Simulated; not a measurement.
# La2F2O2, BLYP: a self-consistent calculation at fixed positions

Program: an electronic-structure code (development build), plane waves with its own PAW datasets. The cell is disordered. It was generated, and needn't be a real material.

## Input

Lengths are in Å, energies in eV and positions fractional. Keys for the starting density, mixing and convergence are left out.

```yaml
crystal:
  lattice:
    - [5.089907, -0.385191, -0.439525]
    - [0.471469, 4.356356, 0.558613]
    - [-0.300915, -0.092733, 4.666817]
  atoms:
    - { symbol: La, position: [0.336815, 0.87043, 0.017802] }
    - { symbol: La, position: [0.992742, 0.418803, 0.486755] }
    - { symbol: F, position: [0.503138, 0.675059, 0.558734] }
    - { symbol: F, position: [0.819527, 0.971798, 0.937575] }
    - { symbol: O, position: [0.619768, 0.310266, 0.8117] }
    - { symbol: O, position: [0.502719, 0.07753, 0.525694] }
kpoints:
  mp_grid: { grid: [4, 4, 4], shift: [0.0, 0.0, 0.0] }
magnetization:
  spin_polarized: false
scf:
  occupations: { method: tetrahedron }
  lower_state_search: "off"
hamiltonian:
  pseudopotentials: { kind: paw }
  xc: blyp
basis:
  ecutwfc: 420
```

## Result

- Free energy: -15294.8455 eV per cell, -2549.1409 eV per atom (its zero depends on the PAW datasets)
- Valence electrons: 48
- k-points at the start of the run: 36
- Spin: not polarised

Electrons near each atom are the smooth valence density's integral over a sphere (radii in Å: La 1.40, F 0.96, O 0.95). The spheres may overlap, only waves up to 11 Å⁻¹ are summed, and the values aren't ionic charges.

| Atom | Electrons |
|---|---|
| La 1 | 8.18 |
| La 2 | 8.14 |
| F 3 | 6.70 |
| F 4 | 6.68 |
| O 5 | 5.47 |
| O 6 | 5.49 |

Long-wave Fourier components of the smooth valence density, as its integral over the cell times exp(-iG·r), in electrons:

| h k l | d, Å | Re | Im |
|---|---|---|---|
| 1 0 0 | 5.064 | -9.63 | 3.83 |
| 0 0 1 | 4.601 | -3.14 | 9.22 |
| 0 1 0 | 4.392 | 4.83 | 0.79 |
| 1 0 -1 | 3.694 | 9.10 | 6.66 |
| 1 1 0 | 3.379 | 1.20 | -2.38 |
| 0 1 1 | 3.356 | 12.4 | 2.60 |
| 1 -1 0 | 3.260 | -8.38 | 4.25 |
| 1 0 1 | 3.175 | -1.26 | -3.22 |
| 0 1 -1 | 3.024 | 6.89 | 1.57 |
| 1 -1 -1 | 2.910 | 2.71 | -3.17 |
| 1 1 -1 | 2.751 | 10.5 | 1.90 |
| 1 1 1 | 2.697 | 5.16 | 10.4 |
| 2 0 0 | 2.532 | 7.40 | 2.53 |
| 1 -1 1 | 2.465 | 3.56 | -1.16 |

This state isn't known to be the ground state.
